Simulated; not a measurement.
# Na2Si2Al2, PBE: a self-consistent calculation at fixed positions

Program: an electronic-structure code (development build), plane waves with its own PAW datasets. The cell is a known structure type with other elements put in, then strained and with its atoms displaced. It was generated, and needn't be a real material.

## Input

Lengths are in Å, energies in eV and positions fractional. Keys for the starting density, mixing and convergence are left out.

```yaml
crystal:
  lattice:
    - [4.057548, 0.010835, -0.012894]
    - [0.010835, 4.10789, 0.023122]
    - [-0.022998, 0.04124, 7.15074]
  atoms:
    - { symbol: Na, position: [0.190004, 0.296028, 0.618567] }
    - { symbol: Na, position: [0.762033, 0.762907, 0.372546] }
    - { symbol: Si, position: [0.222812, 0.251155, 0.218141] }
    - { symbol: Si, position: [0.773703, 0.755418, 0.767334] }
    - { symbol: Al, position: [0.731638, 0.270141, 0.978444] }
    - { symbol: Al, position: [0.21943, 0.748265, 0.979259] }
kpoints:
  mp_grid: { grid: [5, 5, 3], shift: [0.5, 0.0, 0.5] }
magnetization:
  spin_polarized: false
scf:
  occupations: { method: fermi_dirac }
  lower_state_search: "off"
hamiltonian:
  pseudopotentials: { kind: paw }
  xc: pbe
basis:
  ecutwfc: 420
```

## Result

- Free energy: -5319.5435 eV per cell, -886.5906 eV per atom (its zero depends on the PAW datasets)
- Energy extrapolated to zero smearing: -5319.5239 eV per cell
- Valence electrons: 32
- k-points at the start of the run: 38
- Spin: not polarised

Electrons near each atom are the smooth valence density's integral over a sphere (radii in Å: Na 1.40, Si 1.40, Al 1.40). The spheres may overlap, only waves up to 11 Å⁻¹ are summed, and the values aren't ionic charges.

| Atom | Electrons |
|---|---|
| Na 1 | 8.36 |
| Na 2 | 8.33 |
| Si 3 | 3.25 |
| Si 4 | 3.45 |
| Al 5 | 2.15 |
| Al 6 | 2.19 |

Long-wave Fourier components of the smooth valence density, as the integral over the cell of the density times exp(-iG·r), in electrons:

| h k l | d, Å | Re | Im |
|---|---|---|---|
| 0 0 1 | 7.150 | -6.42 | 0.30 |
| 0 1 0 | 4.108 | -1.64 | 0.32 |
| 1 0 0 | 4.057 | 4.08 | 0.55 |
| 0 1 1 | 3.579 | 7.24 | -1.82 |
| 0 0 2 | 3.575 | -1.16 | 0.18 |
| 0 1 -1 | 3.544 | -5.37 | 1.67 |
| 1 0 -1 | 3.539 | -8.35 | -1.60 |
| 1 0 1 | 3.519 | 4.15 | 1.17 |
| 1 1 0 | 2.894 | -14.1 | 0.57 |
| 1 -1 0 | 2.879 | 12.8 | 3.93 |
| 0 1 2 | 2.712 | -13.1 | 1.55 |
| 1 0 -2 | 2.691 | 12.6 | 1.10 |
| 1 1 1 | 2.686 | 10.1 | 0.02 |
| 1 -1 -1 | 2.682 | -6.02 | -1.80 |

This state isn't known to be the ground state.
